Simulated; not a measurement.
# O6NiSr2Mo, a composed functional: a self-consistent calculation at fixed positions

Program: an electronic-structure code (development build), plane waves with its own PAW datasets. The cell is strained, with displaced atoms. It was generated, and needn't be a real material.

## Input

Lengths are in Å, energies in eV and positions fractional. Keys for the starting density, mixing and convergence are left out.

```yaml
crystal:
  lattice:
    - [-0.021931, 4.07726, 4.098177]
    - [4.018835, 0.077301, 3.998945]
    - [4.014234, 3.973427, 0.081902]
  atoms:
    - { symbol: O, position: [0.746571, 0.245974, 0.258863] }
    - { symbol: O, position: [0.257477, 0.757831, 0.243811] }
    - { symbol: O, position: [0.245656, 0.746164, 0.75537] }
    - { symbol: O, position: [0.732349, 0.251373, 0.753047] }
    - { symbol: O, position: [0.250482, 0.260335, 0.739022] }
    - { symbol: O, position: [0.745978, 0.746063, 0.257409] }
    - { symbol: Ni, position: [0.504477, 0.517349, 0.495506] }
    - { symbol: Sr, position: [0.24415, 0.249135, 0.250645] }
    - { symbol: Sr, position: [0.756166, 0.754138, 0.75147] }
    - { symbol: Mo, position: [0.004524, 0.996284, 0.999355] }
kpoints:
  mp_grid: { grid: [4, 4, 4], shift: [0.5, 0.5, 0.5] }
magnetization:
  spin_polarized: false
scf:
  occupations: { method: fermi_dirac }
  lower_state_search: "off"
hamiltonian:
  pseudopotentials: { kind: paw }
  xc: { exchange: { rpw86: 0.1, b88: 0.9 }, correlation: pbe }
basis:
  ecutwfc: 420
```

## Result

- Free energy: -21363.8394 eV per cell, -2136.3839 eV per atom (its zero depends on the PAW datasets)
- Energy extrapolated to zero smearing: -21363.7638 eV per cell
- Valence electrons: 88
- k-points at the start of the run: 32
- Spin: not polarised

Electrons near each atom are the smooth valence density's integral over a sphere (radii in Å: O 0.95, Ni 1.38, Sr 1.40, Mo 1.40). The spheres may overlap, only waves up to 11 Å⁻¹ are summed, and the values aren't ionic charges.

| Atom | Electrons |
|---|---|
| O 1 | 5.64 |
| O 2 | 5.66 |
| O 3 | 5.67 |
| O 4 | 5.65 |
| O 5 | 5.63 |
| O 6 | 5.67 |
| Ni 7 | 18.21 |
| Sr 8 | 8.00 |
| Sr 9 | 8.00 |
| Mo 10 | 12.96 |

Long-wave Fourier components of the smooth valence density, as its integral over the cell times exp(-iG·r), in electrons:

| h k l | d, Å | Re | Im |
|---|---|---|---|
| 1 0 0 | 4.713 | -5.70 | 0.15 |
| 1 1 1 | 4.679 | -6.86 | 1.68 |
| 0 1 0 | 4.560 | -5.26 | 1.88 |
| 0 0 1 | 4.553 | -5.69 | -0.39 |
| 0 1 1 | 4.027 | 22.5 | -0.82 |
| 1 1 0 | 4.005 | 22.4 | -1.33 |
| 1 0 1 | 3.984 | 22.6 | -0.55 |
| 2 1 1 | 2.890 | 20.4 | -2.46 |
| 1 0 -1 | 2.845 | 20.1 | -1.34 |
| 1 -1 0 | 2.841 | 20.1 | 0.51 |
| 1 2 1 | 2.834 | 19.7 | -3.17 |
| 1 1 2 | 2.823 | 20.0 | -0.98 |
| 0 1 -1 | 2.762 | 19.5 | -0.49 |
| 2 1 0 | 2.450 | -7.43 | 1.74 |

This state isn't known to be the ground state.
